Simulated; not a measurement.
# Pt2Sr2Sb2, PBEsol: a self-consistent calculation at fixed positions

Program: an electronic-structure code (development build), plane waves with its own PAW datasets. The cell is a known structure type with other elements put in, then strained and with its atoms displaced. It was generated, and needn't be a real material.

## Input

Lengths are in Å, energies in eV and positions fractional. Keys for the starting density, mixing and convergence are left out.

```yaml
crystal:
  lattice:
    - [2.300608, 3.958682, -0.005234]
    - [-2.284075, 3.949136, 0.013898]
    - [-0.035609, 0.00931, 8.40346]
  atoms:
    - { symbol: Pt, position: [0.006567, 0.008651, 0.00851] }
    - { symbol: Pt, position: [0.001333, 0.9784, 0.497959] }
    - { symbol: Sr, position: [0.307929, 0.355546, 0.262795] }
    - { symbol: Sr, position: [0.641994, 0.676426, 0.747982] }
    - { symbol: Sb, position: [0.317273, 0.339292, 0.740601] }
    - { symbol: Sb, position: [0.677422, 0.646624, 0.245489] }
kpoints:
  mp_grid: { grid: [5, 5, 2], shift: [0.5, 0.0, 0.0] }
magnetization:
  spin_polarized: false
scf:
  occupations: { method: fermi_dirac }
  lower_state_search: "off"
hamiltonian:
  pseudopotentials: { kind: paw }
  xc: pbesol
basis:
  ecutwfc: 420
```

## Result

- Free energy: -44563.7943 eV per cell, -7427.2990 eV per atom (its zero depends on the PAW datasets)
- Energy extrapolated to zero smearing: -44563.7095 eV per cell
- Valence electrons: 86
- k-points at the start of the run: 26
- Spin: not polarised

Electrons near each atom are the smooth valence density's integral over a sphere (radii in Å: Pt 1.40, Sr 1.40, Sb 1.40). The spheres may overlap, only waves up to 11 Å⁻¹ are summed, and the values aren't ionic charges.

| Atom | Electrons |
|---|---|
| Pt 1 | 16.68 |
| Pt 2 | 16.71 |
| Sr 3 | 8.44 |
| Sr 4 | 8.42 |
| Sb 5 | 13.27 |
| Sb 6 | 13.26 |

Long-wave Fourier components of the smooth valence density, as its integral over the cell times exp(-iG·r), in electrons:

| h k l | d, Å | Re | Im |
|---|---|---|---|
| 0 0 1 | 8.403 | -1.27 | -1.10 |
| 0 0 2 | 4.202 | -7.49 | -2.19 |
| 1 0 0 | 3.973 | 11.6 | -1.80 |
| 0 1 0 | 3.959 | 7.92 | 1.19 |
| 1 1 0 | 3.954 | 10.1 | -0.55 |
| 1 0 -1 | 3.601 | -8.43 | 2.82 |
| 0 1 1 | 3.593 | 7.77 | -0.52 |
| 1 0 1 | 3.584 | 9.02 | -1.33 |
| 1 1 1 | 3.581 | -7.18 | -5.20 |
| 1 1 -1 | 3.575 | 8.16 | -2.52 |
| 0 1 -1 | 3.570 | -6.69 | -2.24 |
| 1 0 -2 | 2.896 | 32.3 | 0.59 |
| 0 1 2 | 2.893 | 35.2 | 0.31 |
| 1 1 2 | 2.883 | 32.8 | 0.79 |

This state isn't known to be the ground state.
